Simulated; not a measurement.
# AgC4F6, revPBE: a self-consistent calculation at fixed positions

Program: an electronic-structure code (development build), plane waves with its own PAW datasets. The cell is a crystal's, with a point defect. It was generated, and needn't be a real material.

## Input

Lengths are in Å, energies in eV and positions fractional. Keys for the starting density, mixing and convergence are left out.

```yaml
crystal:
  lattice:
    - [4.859465, 0.045485, -0.063599]
    - [-1.608249, 5.361232, 0.036606]
    - [-2.16705, -2.297825, 5.594196]
  atoms:
    - { symbol: Ag, position: [0.998161, 0.98381, 0.008483] }
    - { symbol: C, position: [0.205641, 0.091215, 0.774731] }
    - { symbol: C, position: [0.786415, 0.846773, 0.16159] }
    - { symbol: F, position: [0.400978, 0.03808, 0.752683] }
    - { symbol: F, position: [0.567548, 0.985216, 0.262724] }
    - { symbol: C, position: [0.209105, 0.335926, 0.773771] }
    - { symbol: F, position: [0.834484, 0.677935, 0.262708] }
    - { symbol: F, position: [0.30425, 0.394734, 0.604164] }
    - { symbol: F, position: [0.661513, 0.573009, 0.392909] }
    - { symbol: C, position: [0.979851, 0.428105, 0.78159] }
    - { symbol: F, position: [0.951869, 0.535948, 0.229663] }
kpoints:
  mp_grid: { grid: [4, 4, 3], shift: [0.0, 0.5, 0.5] }
magnetization:
  spin_polarized: false
scf:
  occupations: { method: fermi_dirac }
  lower_state_search: "off"
hamiltonian:
  pseudopotentials: { kind: paw }
  xc: revpbe
total_charge: -1
basis:
  ecutwfc: 420
```

## Result

- Free energy: -13423.1546 eV per cell, -1220.2868 eV per atom (its zero depends on the PAW datasets)
- Energy extrapolated to zero smearing: -13423.0851 eV per cell
- Valence electrons: 78
- k-points at the start of the run: 24
- Spin: not polarised

Electrons near each atom are the smooth valence density's integral over a sphere (radii in Å: Ag 1.40, C 1.06, F 0.96). The spheres may overlap, only waves up to 11 Å⁻¹ are summed, and the values aren't ionic charges.

| Atom | Electrons |
|---|---|
| Ag 1 | 18.49 |
| C 2 | 5.98 |
| C 3 | 4.64 |
| F 4 | 7.17 |
| F 5 | 6.62 |
| C 6 | 5.10 |
| F 7 | 8.00 |
| F 8 | 6.83 |
| F 9 | 6.85 |
| C 10 | 3.78 |
| F 11 | 7.52 |

Long-wave Fourier components of the smooth valence density, as its integral over the cell times exp(-iG·r), in electrons:

| h k l | d, Å | Re | Im |
|---|---|---|---|
| 0 0 1 | 5.572 | 9.62 | -6.45 |
| 0 1 0 | 4.982 | 8.76 | 3.28 |
| 0 1 -1 | 4.692 | 3.14 | -2.02 |
| 1 0 -1 | 4.426 | -5.62 | 4.68 |
| 1 0 0 | 4.170 | 13.1 | 3.24 |
| 1 -1 0 | 4.105 | 18.5 | -8.41 |
| 1 -1 -1 | 3.536 | 11.0 | -2.36 |
| 0 1 1 | 3.169 | 37.3 | 6.65 |
| 1 1 -1 | 3.120 | 10.5 | -3.07 |
| 1 -1 1 | 3.114 | 2.31 | 0.69 |
| 1 0 -2 | 3.029 | 16.5 | 1.37 |
| 0 1 -2 | 2.949 | 10.2 | 1.20 |
| 1 0 1 | 2.791 | 38.9 | -3.18 |
| 0 0 2 | 2.786 | -12.2 | -0.16 |

This state isn't known to be the ground state.
